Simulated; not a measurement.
# Cu2Se2, r2SCAN +U: a self-consistent calculation at fixed positions

Program: an electronic-structure code (development build), plane waves with its own PAW datasets. The cell is a known structure type with other elements put in, at an estimated volume. It was generated, and needn't be a real material.

## Input

Lengths are in Å, energies in eV and positions fractional. Keys for the starting density, mixing and convergence are left out.

```yaml
crystal:
  lattice:
    - [5.17636798, 2.58818399, 2.58818399]
    - [2.58818399, 5.17636798, 2.58818399]
    - [2.58818399, 2.58818399, 5.17636798]
  atoms:
    - { symbol: Cu, position: [0.0, 0.0, 0.0], spin: 1.0 }
    - { symbol: Cu, position: [0.5, 0.5, 0.5], spin: 1.0 }
    - { symbol: Se, position: [0.25, 0.25, 0.25] }
    - { symbol: Se, position: [0.75, 0.75, 0.75] }
kpoints:
  mp_grid: { grid: [6, 6, 6], shift: [0.5, 0.5, 0.5] }
magnetization:
  spin_polarized: true
scf:
  occupations: { method: fermi_dirac, width: 0.0172 }
hamiltonian:
  pseudopotentials: { kind: paw }
  xc: r2scan
  hubbard:
    projectors: all-electron-ortho-atomic
    sites: [{ species: Cu, l: d, u_eff: 2.63 }]
basis:
  ecutwfc: 500
```

## Result

- Free energy: -24218.3870 eV per cell, -6054.5967 eV per atom (its zero depends on the PAW datasets)
- Energy extrapolated to zero smearing: -24218.3859 eV per cell
- Valence electrons: 70
- k-points at the start of the run: 28
- Spin: collinear, with every site's spin moment under 0.01 μB

Electrons near each atom are the smooth valence density's integral over a sphere (radii in Å: Cu 1.40, Se 1.40). The spheres may overlap, only waves up to 11 Å⁻¹ are summed, and the values aren't ionic charges.

| Atom | Electrons |
|---|---|
| Cu 1 | 18.41 |
| Cu 2 | 18.41 |
| Se 3 | 15.07 |
| Se 4 | 15.07 |

Long-wave Fourier components of the smooth valence density, as the integral over the cell of the density times exp(-iG·r), in electrons:

| h k l | d, Å | Re | Im |
|---|---|---|---|
| 2 2 2 | 2.989 | 7.37 | 0.00 |
| 0 1 1 | 2.989 | 7.42 | 0.00 |
| 1 0 1 | 2.989 | 7.42 | 0.00 |
| 1 1 0 | 2.989 | 7.42 | 0.00 |
| 1 2 1 | 2.588 | 46.6 | 0.00 |
| 1 1 2 | 2.588 | 46.6 | 0.00 |
| 2 1 1 | 2.588 | 46.6 | 0.00 |
| 0 1 -1 | 1.830 | 35.4 | 0.00 |
| 1 -1 0 | 1.830 | 35.4 | 0.00 |
| 2 3 3 | 1.830 | 35.4 | 0.00 |
| 3 2 3 | 1.830 | 35.4 | 0.00 |
| 3 3 2 | 1.830 | 35.4 | 0.00 |
| 1 0 -1 | 1.830 | 35.4 | 0.00 |
| 0 2 0 | 1.561 | 6.39 | 0.00 |

This state isn't known to be the ground state.
